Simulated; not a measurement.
# Ni3FeBiSb, PBE: a self-consistent calculation at fixed positions

Program: an electronic-structure code (development build), plane waves with its own PAW datasets. The cell is a stack of two films. It was generated, and needn't be a real material.

## Input

Lengths are in Å, energies in eV and positions fractional. Keys for the starting density, mixing and convergence are left out.

```yaml
crystal:
  lattice:
    - [3.532476, -0.023504, 0.046528]
    - [-0.023504, 3.549685, -0.093409]
    - [0.106523, -0.213854, 8.151801]
  atoms:
    - { symbol: Ni, position: [0.112412, 0.550985, 0.080205] }
    - { symbol: Fe, position: [0.649345, 0.095389, 0.098649] }
    - { symbol: Ni, position: [0.622712, 0.58049, 0.308123] }
    - { symbol: Ni, position: [0.165434, 0.073361, 0.275468] }
    - { symbol: Bi, position: [0.440297, 0.130523, 0.558232] }
    - { symbol: Sb, position: [0.935618, 0.660764, 0.808789] }
kpoints:
  mp_grid: { grid: [5, 5, 3], shift: [0.0, 0.0, 0.0] }
magnetization:
  spin_polarized: false
scf:
  occupations: { method: fermi_dirac }
  lower_state_search: "off"
hamiltonian:
  pseudopotentials: { kind: paw }
  xc: pbe
basis:
  ecutwfc: 420
```

## Result

- Free energy: -40878.3260 eV per cell, -6813.0543 eV per atom (its zero depends on the PAW datasets)
- Energy extrapolated to zero smearing: -40878.1501 eV per cell
- Valence electrons: 100
- k-points at the start of the run: 38
- Spin: not polarised

Electrons near each atom are the smooth valence density's integral over a sphere (radii in Å: Ni 1.38, Fe 1.40, Bi 1.40, Sb 1.40). The spheres may overlap, only waves up to 11 Å⁻¹ are summed, and the values aren't ionic charges.

| Atom | Electrons |
|---|---|
| Ni 1 | 17.98 |
| Fe 2 | 15.91 |
| Ni 3 | 17.81 |
| Ni 4 | 18.07 |
| Bi 5 | 12.90 |
| Sb 6 | 13.09 |

Long-wave Fourier components of the smooth valence density, as its integral over the cell times exp(-iG·r), in electrons:

| h k l | d, Å | Re | Im |
|---|---|---|---|
| 0 0 1 | 8.141 | 10.9 | -32.6 |
| 0 0 2 | 4.071 | -13.9 | -9.87 |
| 0 1 0 | 3.546 | -2.34 | -0.11 |
| 1 0 0 | 3.531 | 1.31 | -1.31 |
| 0 1 -1 | 3.315 | -1.80 | 8.60 |
| 1 0 1 | 3.271 | 12.8 | 9.11 |
| 1 0 -1 | 3.210 | 20.5 | -4.04 |
| 0 1 1 | 3.190 | -15.1 | 2.80 |
| 0 1 -2 | 2.746 | 13.3 | 0.19 |
| 0 0 3 | 2.714 | 4.73 | -3.17 |
| 1 0 2 | 2.702 | -11.5 | 0.82 |
| 1 0 -2 | 2.634 | -1.06 | -4.71 |
| 0 1 2 | 2.607 | -11.9 | -15.2 |
| 1 -1 0 | 2.518 | -2.31 | -15.4 |

This state isn't known to be the ground state.
